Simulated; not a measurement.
# Co3Se2Ge2, PBE: a self-consistent calculation at fixed positions

Program: an electronic-structure code (development build), plane waves with its own PAW datasets. The cell is a known structure type with other elements put in, at an estimated volume. It was generated, and needn't be a real material.

## Input

Lengths are in Å, energies in eV and positions fractional. Keys for the starting density, mixing and convergence are left out.

```yaml
crystal:
  lattice:
    - [2.623554, 4.544124, 0.0]
    - [-2.623554, 4.544124, 0.0]
    - [0.0, -3.029413, 4.285716]
  atoms:
    - { symbol: Co, position: [0.0, 0.0, 0.5] }
    - { symbol: Co, position: [0.5, 0.0, 0.5] }
    - { symbol: Co, position: [0.0, 0.5, 0.5] }
    - { symbol: Se, position: [0.283, 0.283, 0.849] }
    - { symbol: Se, position: [0.717, 0.717, 0.151] }
    - { symbol: Ge, position: [0.5, 0.5, 0.5] }
    - { symbol: Ge, position: [0.0, 0.0, 0.0] }
kpoints:
  mp_grid: { grid: [4, 4, 4], shift: [0.0, 0.0, 0.0] }
magnetization:
  spin_polarized: false
scf:
  occupations: { method: fermi_dirac }
  lower_state_search: "off"
hamiltonian:
  pseudopotentials: { kind: paw }
  xc: pbe
basis:
  ecutwfc: 420
```

## Result

- Free energy: -34906.4956 eV per cell, -4986.6422 eV per atom (its zero depends on the PAW datasets)
- Energy extrapolated to zero smearing: -34906.4131 eV per cell
- Valence electrons: 111
- k-points at the start of the run: 13
- Spin: not polarised

Electrons near each atom are the smooth valence density's integral over a sphere (radii in Å: Co 1.39, Se 1.40, Ge 1.40). The spheres may overlap, only waves up to 11 Å⁻¹ are summed, and the values aren't ionic charges.

| Atom | Electrons |
|---|---|
| Co 1 | 17.35 |
| Co 2 | 17.35 |
| Co 3 | 17.35 |
| Se 4 | 15.75 |
| Se 5 | 15.75 |
| Ge 6 | 12.88 |
| Ge 7 | 12.85 |

Long-wave Fourier components of the smooth valence density, as its integral over the cell times exp(-iG·r), in electrons:

| h k l | d, Å | Re | Im |
|---|---|---|---|
| 0 0 1 | 4.286 | -28.5 | 0.00 |
| 0 1 0 | 4.284 | 9.19 | 0.00 |
| 1 0 0 | 4.284 | 9.19 | 0.00 |
| 1 1 -1 | 4.284 | 9.19 | 0.00 |
| 0 1 -1 | 3.711 | -14.8 | 0.00 |
| 1 1 0 | 3.711 | -14.8 | 0.00 |
| 1 0 -1 | 3.711 | -14.8 | 0.00 |
| 0 1 1 | 2.624 | 19.4 | 0.00 |
| 1 0 1 | 2.624 | 19.4 | 0.00 |
| 1 1 -2 | 2.624 | 19.4 | 0.00 |
| 1 2 -1 | 2.624 | 25.7 | 0.00 |
| 1 -1 0 | 2.624 | 25.7 | 0.00 |
| 2 1 -1 | 2.624 | 25.7 | 0.00 |
| 0 1 -2 | 2.238 | -4.53 | 0.00 |

This state isn't known to be the ground state.
